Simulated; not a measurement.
# RbSmS2, a composed functional: a self-consistent calculation at fixed positions

Program: an electronic-structure code (development build), plane waves with its own PAW datasets. The cell is a known structure type with other elements put in, then strained and with its atoms displaced. It was generated, and needn't be a real material.

## Input

Lengths are in Å, energies in eV and positions fractional. Keys for the starting density, mixing and convergence are left out.

```yaml
crystal:
  lattice:
    - [2.141135, 3.70652, -0.000501]
    - [-2.142874, 3.707524, -0.001717]
    - [0.002736, -2.473617, 7.595631]
  atoms:
    - { symbol: Rb, position: [0.984984, 0.98093, 0.002677] }
    - { symbol: Sm, position: [0.521087, 0.484412, 0.496301] }
    - { symbol: S, position: [0.258323, 0.169035, 0.707399] }
    - { symbol: S, position: [0.759409, 0.778103, 0.273173] }
kpoints:
  mp_grid: { grid: [5, 5, 3], shift: [0.0, 0.0, 0.5] }
magnetization:
  spin_polarized: false
scf:
  occupations: { method: fermi_dirac }
  lower_state_search: standard
hamiltonian:
  pseudopotentials: { kind: paw }
  xc: { exchange: r2scan, correlation: pbe }
basis:
  ecutwfc: 500
```

## Result

- Free energy: -13349.3858 eV per cell, -3337.3465 eV per atom (its zero depends on the PAW datasets)
- Energy extrapolated to zero smearing: -13349.2821 eV per cell
- Valence electrons: 37
- k-points at the start of the run: 38
- Spin: not polarised

Electrons near each atom are the smooth valence density's integral over a sphere (radii in Å: Rb 1.40, Sm 1.40, S 1.32). The spheres may overlap, only waves up to 11 Å⁻¹ are summed, and the values aren't ionic charges.

| Atom | Electrons |
|---|---|
| Rb 1 | 7.50 |
| Sm 2 | 13.46 |
| S 3 | 5.33 |
| S 4 | 5.32 |

Long-wave Fourier components of the smooth valence density, as its integral over the cell times exp(-iG·r), in electrons:

| h k l | d, Å | Re | Im |
|---|---|---|---|
| 0 0 1 | 7.595 | -8.57 | -0.60 |
| 0 0 2 | 3.797 | 8.93 | -0.53 |
| 0 1 0 | 3.661 | -2.43 | 0.05 |
| 1 0 0 | 3.660 | -4.81 | 1.83 |
| 1 1 -1 | 3.659 | -6.04 | 1.72 |
| 0 1 -1 | 3.529 | 8.01 | 0.70 |
| 1 0 -1 | 3.526 | 8.06 | -0.19 |
| 1 1 0 | 3.525 | 8.33 | 0.00 |
| 1 0 1 | 3.108 | 18.8 | -0.59 |
| 1 1 -2 | 3.108 | 18.9 | 0.27 |
| 0 1 1 | 3.108 | 17.9 | 2.63 |
| 0 1 -2 | 2.878 | -3.97 | 0.19 |
| 1 0 -2 | 2.876 | -2.25 | 1.62 |
| 1 1 1 | 2.875 | -1.81 | 1.34 |

This state isn't known to be the ground state.
